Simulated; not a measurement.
# NaSrC3, ωPBEh: a self-consistent calculation at fixed positions

Program: an electronic-structure code (development build), plane waves with its own PAW datasets. The cell is a known structure type with other elements put in, at an estimated volume. It was generated, and needn't be a real material.

## Input

Lengths are in Å, energies in eV and positions fractional. Keys for the starting density, mixing and convergence are left out.

```yaml
crystal:
  lattice:
    - [4.233054, 0.0, 0.0]
    - [0.0, 4.233054, 0.0]
    - [0.0, 0.0, 4.233054]
  atoms:
    - { symbol: Na, position: [0.0, 0.0, 0.0] }
    - { symbol: Sr, position: [0.5, 0.5, 0.5] }
    - { symbol: C, position: [0.5, 0.5, 0.0] }
    - { symbol: C, position: [0.0, 0.5, 0.5] }
    - { symbol: C, position: [0.5, 0.0, 0.5] }
kpoints:
  mp_grid: { grid: [3, 3, 3], shift: [0, 0, 0] }
magnetization:
  spin_polarized: false
scf:
  occupations: { method: fermi_dirac, width: 0.1402 }
hamiltonian:
  pseudopotentials: { kind: paw }
  xc: wpbeh
basis:
  ecutwfc: 420
```

## Result

The hybrid ran on the mesh above. Its free energy and density were then corrected to a 4×4×4 mesh, by adding the change that a PBE run showed between the two meshes.

- Free energy: -5766.7521 eV per cell, -1153.3504 eV per atom (its zero depends on the PAW datasets)
- Valence electrons: 31
- k-points at the start of the run: 4
- Spin: not polarised

Electrons near each atom are the smooth valence density's integral over a sphere (radii in Å: Na 1.40, Sr 1.40, C 1.06). The spheres may overlap, only waves up to 11 Å⁻¹ are summed, and the values aren't ionic charges.

| Atom | Electrons |
|---|---|
| Na 1 | 8.23 |
| Sr 2 | 9.35 |
| C 3 | 3.34 |
| C 4 | 3.34 |
| C 5 | 3.34 |

Long-wave Fourier components of the smooth valence density, as its integral over the cell times exp(-iG·r), in electrons:

| h k l | d, Å | Re | Im |
|---|---|---|---|
| 0 0 1 | 4.233 | -2.11 | 0.00 |
| 0 1 0 | 4.233 | -2.11 | 0.00 |
| 1 0 0 | 4.233 | -2.11 | 0.00 |
| 0 1 1 | 2.993 | 9.08 | 0.00 |
| 0 1 -1 | 2.993 | 9.08 | 0.00 |
| 1 0 1 | 2.993 | 9.08 | 0.00 |
| 1 0 -1 | 2.993 | 9.08 | 0.00 |
| 1 1 0 | 2.993 | 9.08 | 0.00 |
| 1 -1 0 | 2.993 | 9.08 | 0.00 |
| 1 1 1 | 2.444 | 7.53 | 0.00 |
| 1 1 -1 | 2.444 | 7.53 | 0.00 |
| 1 -1 1 | 2.444 | 7.53 | 0.00 |
| 1 -1 -1 | 2.444 | 7.53 | 0.00 |
| 0 0 2 | 2.116 | 11.9 | 0.00 |

This state isn't known to be the ground state.
